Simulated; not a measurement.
# Ca7Se7, r2SCAN: a self-consistent calculation at fixed positions

Program: an electronic-structure code (development build), plane waves with its own PAW datasets. The cell is a slab in vacuum. It was generated, and needn't be a real material.

## Input

Lengths are in Å, energies in eV and positions fractional. Keys for the starting density, mixing and convergence are left out.

```yaml
crystal:
  lattice:
    - [4.117513, 0.0, 0.0]
    - [1.932427, -3.662596, 0.0]
    - [0.0, 0.0, 39.04524212]
  atoms:
    - { symbol: Ca, position: [0.076654, 0.078748, 0.21769618] }
    - { symbol: Ca, position: [0.423354, 0.390562, 0.30491026] }
    - { symbol: Ca, position: [0.776171, 0.724308, 0.39034558] }
    - { symbol: Ca, position: [0.123797, 0.036001, 0.47931126] }
    - { symbol: Ca, position: [0.462224, 0.378524, 0.56693489] }
    - { symbol: Ca, position: [0.786019, 0.712814, 0.65246673] }
    - { symbol: Ca, position: [0.13669, 0.037677, 0.73942591] }
    - { symbol: Se, position: [0.761253, 0.74827, 0.26129854] }
    - { symbol: Se, position: [0.100866, 0.077874, 0.34785097] }
    - { symbol: Se, position: [0.447062, 0.389629, 0.43496946] }
    - { symbol: Se, position: [0.787407, 0.715164, 0.5216203] }
    - { symbol: Se, position: [0.123033, 0.037209, 0.60925706] }
    - { symbol: Se, position: [0.455666, 0.373924, 0.69702314] }
    - { symbol: Se, position: [0.800917, 0.697087, 0.78230382] }
kpoints:
  mp_grid: { grid: [5, 5, 1], shift: [0.0, 0.0, 0.0] }
magnetization:
  spin_polarized: false
scf:
  occupations: { method: fermi_dirac }
  lower_state_search: "off"
hamiltonian:
  pseudopotentials: { kind: paw }
  xc: r2scan
efield:
  axis: 3
  dipole_correction: true
basis:
  ecutwfc: 500
```

## Result

- Free energy: -51126.3860 eV per cell, -3651.8847 eV per atom (its zero depends on the PAW datasets)
- Energy extrapolated to zero smearing: -51126.2933 eV per cell
- Valence electrons: 182
- k-points at the start of the run: 13
- Spin: not polarised

Electrons near each atom are the smooth valence density's integral over a sphere (radii in Å: Ca 1.40, Se 1.40). The spheres may overlap, only waves up to 11 Å⁻¹ are summed, and the values aren't ionic charges.

| Atom | Electrons |
|---|---|
| Ca 1 | 8.33 |
| Ca 2 | 8.43 |
| Ca 3 | 8.42 |
| Ca 4 | 8.42 |
| Ca 5 | 8.42 |
| Ca 6 | 8.42 |
| Ca 7 | 8.43 |
| Se 8 | 15.18 |
| Se 9 | 15.21 |
| Se 10 | 15.18 |
| Se 11 | 15.19 |
| Se 12 | 15.21 |
| Se 13 | 15.18 |
| Se 14 | 14.82 |

Long-wave Fourier components of the smooth valence density, as its integral over the cell times exp(-iG·r), in electrons:

| h k l | d, Å | Re | Im |
|---|---|---|---|
| 0 0 1 | 39.045 | -89.5 | 3.12 |
| 0 0 2 | 19.523 | -30.4 | 2.14 |
| 0 0 3 | 13.015 | 16.9 | -2.05 |
| 0 0 4 | 9.761 | 23.3 | -3.97 |
| 0 0 5 | 7.809 | 2.08 | 0.28 |
| 0 0 6 | 6.508 | -14.1 | 4.17 |
| 0 0 7 | 5.578 | -9.98 | 2.60 |
| 0 0 8 | 4.881 | 6.37 | -1.32 |
| 0 0 9 | 4.338 | 8.96 | -9.19 |
| 0 0 10 | 3.905 | 3.03 | -4.55 |
| 0 1 0 | 3.663 | 3.92 | 8.70 |
| 0 1 1 | 3.647 | -3.27 | -4.60 |
| 0 1 -1 | 3.647 | 3.05 | 10.6 |
| 1 0 0 | 3.642 | 7.77 | 8.31 |

This state isn't known to be the ground state.
